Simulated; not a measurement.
# F6CdPtLi4Si4, BLYP: a self-consistent calculation at fixed positions

Program: an electronic-structure code (development build), plane waves with its own PAW datasets. The cell is a stack of two films. It was generated, and needn't be a real material.

## Input

Lengths are in Å, energies in eV and positions fractional. Keys for the starting density, mixing and convergence are left out.

```yaml
crystal:
  lattice:
    - [4.704966, -0.008177, -0.001015]
    - [-2.345401, -3.995075, -0.005118]
    - [-0.002563, 0.016396, 11.63444]
  atoms:
    - { symbol: F, position: [0.407732, 0.403806, 0.331971] }
    - { symbol: F, position: [0.693478, 0.036939, 0.335376] }
    - { symbol: F, position: [0.081125, 0.765159, 0.334379] }
    - { symbol: F, position: [0.044055, 0.086175, 0.056206] }
    - { symbol: F, position: [0.754397, 0.422739, 0.058969] }
    - { symbol: F, position: [0.369466, 0.70962, 0.050977] }
    - { symbol: Cd, position: [0.728756, 0.74433, 0.201115] }
    - { symbol: Pt, position: [0.413812, 0.091518, 0.438663] }
    - { symbol: Li, position: [0.33674, 0.20802, 0.670726] }
    - { symbol: Li, position: [0.675806, 0.8792, 0.911766] }
    - { symbol: Li, position: [0.679177, 0.882365, 0.732056] }
    - { symbol: Li, position: [0.026247, 0.53288, 0.966431] }
    - { symbol: Si, position: [0.668897, 0.864359, 0.545308] }
    - { symbol: Si, position: [0.013485, 0.548307, 0.786782] }
    - { symbol: Si, position: [0.012859, 0.527845, 0.611702] }
    - { symbol: Si, position: [0.353079, 0.206806, 0.853686] }
kpoints:
  mp_grid: { grid: [5, 5, 2], shift: [0.0, 0.0, 0.0] }
magnetization:
  spin_polarized: false
scf:
  occupations: { method: fermi_dirac, width: 0.1269 }
  lower_state_search: "off"
hamiltonian:
  pseudopotentials: { kind: paw }
  xc: blyp
basis:
  ecutwfc: 420
```

## Result

- Free energy: -29055.6097 eV per cell, -1815.9756 eV per atom (its zero depends on the PAW datasets)
- Energy extrapolated to zero smearing: -29055.4637 eV per cell
- Valence electrons: 108
- k-points at the start of the run: 26
- Spin: not polarised

Electrons near each atom are the smooth valence density's integral over a sphere (radii in Å: F 0.96, Cd 1.40, Pt 1.40, Li 1.40, Si 1.40). The spheres may overlap, only waves up to 11 Å⁻¹ are summed, and the values aren't ionic charges.

| Atom | Electrons |
|---|---|
| F 1 | 6.76 |
| F 2 | 6.78 |
| F 3 | 6.72 |
| F 4 | 6.62 |
| F 5 | 6.71 |
| F 6 | 6.69 |
| Cd 7 | 18.58 |
| Pt 8 | 17.38 |
| Li 9 | 3.06 |
| Li 10 | 2.86 |
| Li 11 | 3.12 |
| Li 12 | 5.58 |
| Si 13 | 3.26 |
| Si 14 | 3.62 |
| Si 15 | 3.41 |
| Si 16 | 3.01 |

Long-wave Fourier components of the smooth valence density, as its integral over the cell times exp(-iG·r), in electrons:

| h k l | d, Å | Re | Im |
|---|---|---|---|
| 0 0 1 | 11.634 | -0.72 | -32.7 |
| 0 0 2 | 5.817 | 1.43 | 4.98 |
| 1 0 0 | 4.062 | -12.5 | 9.44 |
| 1 -1 0 | 4.049 | 7.93 | -7.45 |
| 0 1 0 | 3.999 | 9.75 | 11.3 |
| 0 0 3 | 3.878 | 11.2 | -15.5 |
| 1 0 -1 | 3.837 | 2.02 | 3.68 |
| 1 0 1 | 3.833 | 24.7 | 17.3 |
| 1 -1 1 | 3.825 | 4.36 | -0.14 |
| 1 -1 -1 | 3.823 | 11.9 | 25.3 |
| 0 1 -1 | 3.785 | -26.0 | 14.3 |
| 0 1 1 | 3.779 | -1.25 | 6.77 |
| 1 0 -2 | 3.333 | -14.6 | -6.15 |
| 1 0 2 | 3.327 | 10.1 | -23.4 |

This state isn't known to be the ground state.
